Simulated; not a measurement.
# Cr2O2Br2, r2SCAN with spin-orbit coupling: a self-consistent calculation at fixed positions

Program: an electronic-structure code (development build), plane waves with its own PAW datasets. The cell is strained, with displaced atoms. It was generated, and needn't be a real material.

## Input

Lengths are in Å, energies in eV and positions fractional. Keys for the starting density, mixing and convergence are left out.

```yaml
crystal:
  lattice:
    - [3.834606, 0.124352, -0.017547]
    - [0.10404, 3.24861, 0.091123]
    - [-0.037973, 0.235703, 8.213934]
  atoms:
    - { symbol: Cr, position: [0.241274, 0.260849, 0.107501] }
    - { symbol: Cr, position: [0.738722, 0.757302, 0.901] }
    - { symbol: O, position: [0.251102, 0.744418, 0.964949] }
    - { symbol: O, position: [0.749256, 0.260357, 0.035012] }
    - { symbol: Br, position: [0.245854, 0.751149, 0.319677] }
    - { symbol: Br, position: [0.742413, 0.251938, 0.679887] }
kpoints:
  mp_grid: { grid: [5, 6, 3], shift: [0.5, 0.0, 0.0] }
magnetization:
  noncollinear: true
  spin_orbit: true
scf:
  occupations: { method: fermi_dirac, width: 0.0419 }
hamiltonian:
  pseudopotentials: { kind: paw_fr }
  xc: r2scan
basis:
  ecutwfc: 500
```

## Result

- Free energy: -13479.8593 eV per cell, -2246.6432 eV per atom (its zero depends on the PAW datasets)
- Energy extrapolated to zero smearing: -13479.8244 eV per cell
- Valence electrons: 54
- k-points at the start of the run: 46
- Spin: spinor wavefunctions, with every site's spin moment under 0.01 μB

Electrons near each atom are the smooth valence density's integral over a sphere (radii in Å: Cr 1.40, O 0.95, Br 1.40). The spheres may overlap, only waves up to 11 Å⁻¹ are summed, and the values aren't ionic charges.

| Atom | Electrons |
|---|---|
| Cr 1 | 13.94 |
| Cr 2 | 13.99 |
| O 3 | 5.78 |
| O 4 | 5.78 |
| Br 5 | 6.23 |
| Br 6 | 6.19 |

Long-wave Fourier components of the smooth valence density, as its integral over the cell times exp(-iG·r), in electrons:

| h k l | d, Å | Re | Im |
|---|---|---|---|
| 0 0 1 | 8.204 | 26.8 | -0.55 |
| 0 0 2 | 4.102 | 9.55 | -0.35 |
| 1 0 0 | 3.829 | -0.31 | -0.04 |
| 1 0 -1 | 3.485 | 16.5 | 1.32 |
| 1 0 1 | 3.454 | -16.7 | -0.72 |
| 0 1 0 | 3.240 | -0.69 | 0.02 |
| 0 1 1 | 3.074 | -8.48 | 0.96 |
| 0 1 -1 | 2.956 | 7.36 | -0.30 |
| 1 0 -2 | 2.816 | 9.61 | 1.89 |
| 1 0 2 | 2.782 | -9.80 | -0.02 |
| 0 0 3 | 2.735 | 4.78 | 0.54 |
| 0 1 2 | 2.616 | -23.3 | 1.88 |
| 1 1 0 | 2.556 | -4.66 | -0.12 |
| 0 1 -2 | 2.474 | 21.2 | -0.13 |

A later search on this cell and these settings reached a state 744 meV per atom lower, so the state above isn't the ground state.
